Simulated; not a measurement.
# O3VCu, PBE +U: a self-consistent calculation at fixed positions

Program: an electronic-structure code (development build), plane waves with its own PAW datasets. The cell matches entry 1526340 of the Crystallography Open Database, at 1.030 times its volume per atom.

## Input

Lengths are in Å, energies in eV and positions fractional. Keys for the starting density, mixing and convergence are left out.

```yaml
crystal:
  lattice:
    - [5.01409218, 0.0, 0.0]
    - [2.39780784, 4.90103625, 0.0]
    - [-2.43024805, 1.15812137, 4.17108114]
  atoms:
    - { symbol: O, position: [0.3546, 0.2248, 0.9717], spin: 0.0 }
    - { symbol: V, position: [0.2087, 0.9368, 0.852], spin: 2.0 }
    - { symbol: O, position: [0.0112, 0.7636, 0.5628], spin: 0.0 }
    - { symbol: O, position: [0.2734, 0.7679, 0.2073], spin: 0.0 }
    - { symbol: Cu, position: [0.2214, 0.429, 0.3612], spin: 1.0 }
kpoints:
  mp_grid: { grid: [5, 4, 4], shift: [0.5, 0.0, 0.0] }
magnetization:
  spin_polarized: true
scf:
  occupations: { method: fermi_dirac }
hamiltonian:
  pseudopotentials: { kind: paw }
  xc: pbe
  hubbard:
    projectors: all-electron-ortho-atomic
    sites:
      - { species: Cu, l: d, u_eff: 6.3 }
      - { species: V, l: d, u_eff: 3.34 }
basis:
  ecutwfc: 420
```

## Result

- Free energy: -11231.2300 eV per cell, -2246.2460 eV per atom (its zero depends on the PAW datasets)
- Energy extrapolated to zero smearing: -11231.1945 eV per cell
- Valence electrons: 50
- k-points at the start of the run: 42
- Spin: collinear
- Total spin moment of the cell: about 0.0 μB

Electrons near each atom are the smooth valence density's integral over a sphere (radii in Å: O 0.95, V 1.40, Cu 1.40). The spheres may overlap, only waves up to 11 Å⁻¹ are summed, and the values aren't ionic charges. The spin moments are the program's own, from other spheres that don't overlap.

| Atom | Electrons | Spin moment, μB |
|---|---|---|
| O 1 | 5.39 | -0.50 |
| V 2 | 12.63 | 1.04 |
| O 3 | 5.49 | -0.45 |
| O 4 | 5.51 | -0.39 |
| Cu 5 | 17.98 | -0.12 |

Long-wave Fourier components of the smooth valence density, as the integral over the cell of the density times exp(-iG·r), in electrons:

| h k l | d, Å | Re | Im |
|---|---|---|---|
| 0 1 0 | 4.722 | -3.73 | 2.22 |
| 0 0 1 | 4.171 | -2.83 | -6.77 |
| 1 0 -1 | 4.131 | 0.30 | -2.50 |
| 1 1 0 | 4.130 | -2.29 | 11.8 |
| 1 0 0 | 3.784 | 6.43 | -33.9 |
| 1 1 -1 | 3.663 | -6.40 | -21.4 |
| 0 1 1 | 3.648 | 10.4 | 15.6 |
| 0 1 -1 | 2.779 | 16.9 | -16.4 |
| 1 -1 -1 | 2.749 | -20.1 | -13.2 |
| 1 2 0 | 2.701 | 17.7 | -1.59 |
| 1 1 1 | 2.519 | 14.9 | -6.81 |
| 2 1 -1 | 2.506 | -13.3 | -4.32 |
| 1 0 -2 | 2.482 | -18.4 | 3.55 |
| 1 -1 0 | 2.420 | 1.40 | -0.55 |

This state isn't known to be the ground state.
